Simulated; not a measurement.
# S8Y4K2Cu2, a composed functional: a self-consistent calculation at fixed positions

Program: an electronic-structure code (development build), plane waves with its own PAW datasets. The cell is strained, with displaced atoms. It was generated, and needn't be a real material.

## Input

Lengths are in Å, energies in eV and positions fractional. Keys for the starting density, mixing and convergence are left out.

```yaml
crystal:
  lattice:
    - [3.933837, -0.005673, -0.033253]
    - [1.976508, -6.670488, -0.023174]
    - [0.115137, -0.013411, -13.432783]
  atoms:
    - { symbol: S, position: [0.254909, 0.417084, 0.389312] }
    - { symbol: S, position: [0.736138, 0.530371, 0.882497] }
    - { symbol: S, position: [0.689747, 0.528074, 0.616525] }
    - { symbol: S, position: [0.25742, 0.462466, 0.107905] }
    - { symbol: "Y", position: [0.35148, 0.26367, 0.957362] }
    - { symbol: "Y", position: [0.599837, 0.722696, 0.440493] }
    - { symbol: "Y", position: [0.620695, 0.724429, 0.061032] }
    - { symbol: "Y", position: [0.448182, 0.244083, 0.575097] }
    - { symbol: S, position: [0.016204, 0.993143, 0.009673] }
    - { symbol: S, position: [0.936522, 0.034887, 0.503888] }
    - { symbol: K, position: [0.126528, 0.799941, 0.735482] }
    - { symbol: K, position: [0.85834, 0.254922, 0.235107] }
    - { symbol: S, position: [0.448978, 0.160103, 0.741525] }
    - { symbol: S, position: [0.549781, 0.861188, 0.247392] }
    - { symbol: Cu, position: [0.833998, 0.295395, 0.767589] }
    - { symbol: Cu, position: [0.164068, 0.661432, 0.247371] }
kpoints:
  mp_grid: { grid: [5, 3, 2], shift: [0.0, 0.5, 0.0] }
magnetization:
  spin_polarized: false
scf:
  occupations: { method: methfessel_paxton, width: 0.0221 }
  lower_state_search: "off"
hamiltonian:
  pseudopotentials: { kind: paw }
  xc: { exchange: r2scan, correlation: pbesol }
basis:
  ecutwfc: 500
```

## Result

- Free energy: -39127.0495 eV per cell, -2445.4406 eV per atom (its zero depends on the PAW datasets)
- Energy extrapolated to zero smearing: -39127.0495 eV per cell
- Valence electrons: 148
- k-points at the start of the run: 16
- Spin: not polarised

Electrons near each atom are the smooth valence density's integral over a sphere (radii in Å: S 1.32, Y 1.40, K 1.40, Cu 1.40). The spheres may overlap, only waves up to 11 Å⁻¹ are summed, and the values aren't ionic charges.

| Atom | Electrons |
|---|---|
| S 1 | 5.40 |
| S 2 | 5.51 |
| S 3 | 5.52 |
| S 4 | 5.67 |
| Y 5 | 8.88 |
| Y 6 | 8.67 |
| Y 7 | 8.86 |
| Y 8 | 9.30 |
| S 9 | 5.48 |
| S 10 | 5.56 |
| K 11 | 7.86 |
| K 12 | 7.89 |
| S 13 | 5.85 |
| S 14 | 5.49 |
| Cu 15 | 19.08 |
| Cu 16 | 18.67 |

Long-wave Fourier components of the smooth valence density, as the integral over the cell of the density times exp(-iG·r), in electrons:

| h k l | d, Å | Re | Im |
|---|---|---|---|
| 0 0 1 | 13.431 | 2.86 | -0.08 |
| 0 0 2 | 6.716 | -21.2 | -3.96 |
| 0 1 0 | 6.668 | -19.2 | -5.89 |
| 0 1 1 | 5.977 | 32.0 | 5.59 |
| 0 1 -1 | 5.968 | -36.4 | -7.18 |
| 0 1 2 | 4.736 | 12.9 | -1.70 |
| 0 1 -2 | 4.727 | 7.73 | 3.12 |
| 0 0 3 | 4.477 | -1.86 | -0.79 |
| 1 1 0 | 3.776 | 13.8 | 1.10 |
| 1 0 0 | 3.770 | 2.21 | 2.23 |
| 0 1 3 | 3.720 | -1.06 | -0.60 |
| 0 1 -3 | 3.714 | 5.51 | 7.87 |
| 1 1 1 | 3.651 | 13.7 | 3.00 |
| 1 0 1 | 3.644 | -15.5 | -3.12 |

This state isn't known to be the ground state.
